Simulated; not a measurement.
# Pr4Ge6Li4, r2SCAN: a self-consistent calculation at fixed positions

Program: an electronic-structure code (development build), plane waves with its own PAW datasets. The cell is disordered. It was generated, and needn't be a real material.

## Input

Lengths are in Å, energies in eV and positions fractional. Keys for the starting density, mixing and convergence are left out.

```yaml
crystal:
  lattice:
    - [6.135312, 0.172695, -1.098843]
    - [-0.733791, 6.241616, -0.469059]
    - [1.751083, -0.858471, 7.40829]
  atoms:
    - { symbol: Pr, position: [0.459442, 0.016244, 0.443328] }
    - { symbol: Pr, position: [0.426996, 0.503165, 0.715656] }
    - { symbol: Pr, position: [0.672613, 0.87576, 0.031191] }
    - { symbol: Pr, position: [0.856008, 0.377374, 0.994691] }
    - { symbol: Ge, position: [0.901303, 0.872057, 0.351844] }
    - { symbol: Ge, position: [0.017802, 0.695343, 0.791229] }
    - { symbol: Ge, position: [0.080684, 0.159561, 0.223054] }
    - { symbol: Ge, position: [0.624009, 0.585287, 0.380619] }
    - { symbol: Ge, position: [0.772363, 0.883389, 0.657617] }
    - { symbol: Ge, position: [0.847246, 0.405631, 0.545944] }
    - { symbol: Li, position: [0.167384, 0.782045, 0.092989] }
    - { symbol: Li, position: [0.323932, 0.966688, 0.808914] }
    - { symbol: Li, position: [0.143594, 0.657235, 0.47746] }
    - { symbol: Li, position: [0.071062, 0.160964, 0.658092] }
kpoints:
  mp_grid: { grid: [3, 3, 3], shift: [0.5, 0.0, 0.5] }
magnetization:
  spin_polarized: false
scf:
  occupations: { method: fermi_dirac }
  lower_state_search: standard
hamiltonian:
  pseudopotentials: { kind: paw }
  xc: r2scan
basis:
  ecutwfc: 500
```

## Result

- Free energy: -54427.2236 eV per cell, -3887.6588 eV per atom (its zero depends on the PAW datasets)
- Energy extrapolated to zero smearing: -54426.6079 eV per cell
- Valence electrons: 148
- k-points at the start of the run: 14
- Spin: not polarised

Electrons near each atom are the smooth valence density's integral over a sphere (radii in Å: Pr 1.40, Ge 1.40, Li 1.40). The spheres may overlap, only waves up to 11 Å⁻¹ are summed, and the values aren't ionic charges.

| Atom | Electrons |
|---|---|
| Pr 1 | 10.54 |
| Pr 2 | 10.54 |
| Pr 3 | 10.60 |
| Pr 4 | 10.47 |
| Ge 5 | 13.32 |
| Ge 6 | 13.30 |
| Ge 7 | 12.93 |
| Ge 8 | 13.13 |
| Ge 9 | 13.23 |
| Ge 10 | 13.08 |
| Li 11 | 3.00 |
| Li 12 | 2.87 |
| Li 13 | 3.05 |
| Li 14 | 2.99 |

Long-wave Fourier components of the smooth valence density, as its integral over the cell times exp(-iG·r), in electrons:

| h k l | d, Å | Re | Im |
|---|---|---|---|
| 0 0 1 | 7.486 | -23.1 | 3.11 |
| 1 0 0 | 6.214 | 20.2 | 33.9 |
| 0 1 0 | 6.149 | 2.22 | 20.5 |
| 0 1 -1 | 5.321 | 13.3 | 12.0 |
| 1 0 1 | 4.870 | 7.34 | -11.0 |
| 1 0 -1 | 4.697 | 6.96 | -8.22 |
| 1 -1 0 | 4.520 | 16.1 | -0.76 |
| 0 1 1 | 4.333 | -7.96 | -18.6 |
| 1 1 0 | 4.236 | -9.02 | -6.95 |
| 1 -1 1 | 4.217 | -6.21 | -9.12 |
| 1 1 -1 | 3.887 | 22.6 | 4.12 |
| 0 0 2 | 3.743 | -4.08 | 4.62 |
| 1 -1 -1 | 3.595 | -12.5 | 22.7 |
| 0 1 -2 | 3.538 | 8.04 | -4.59 |

This state isn't known to be the ground state.
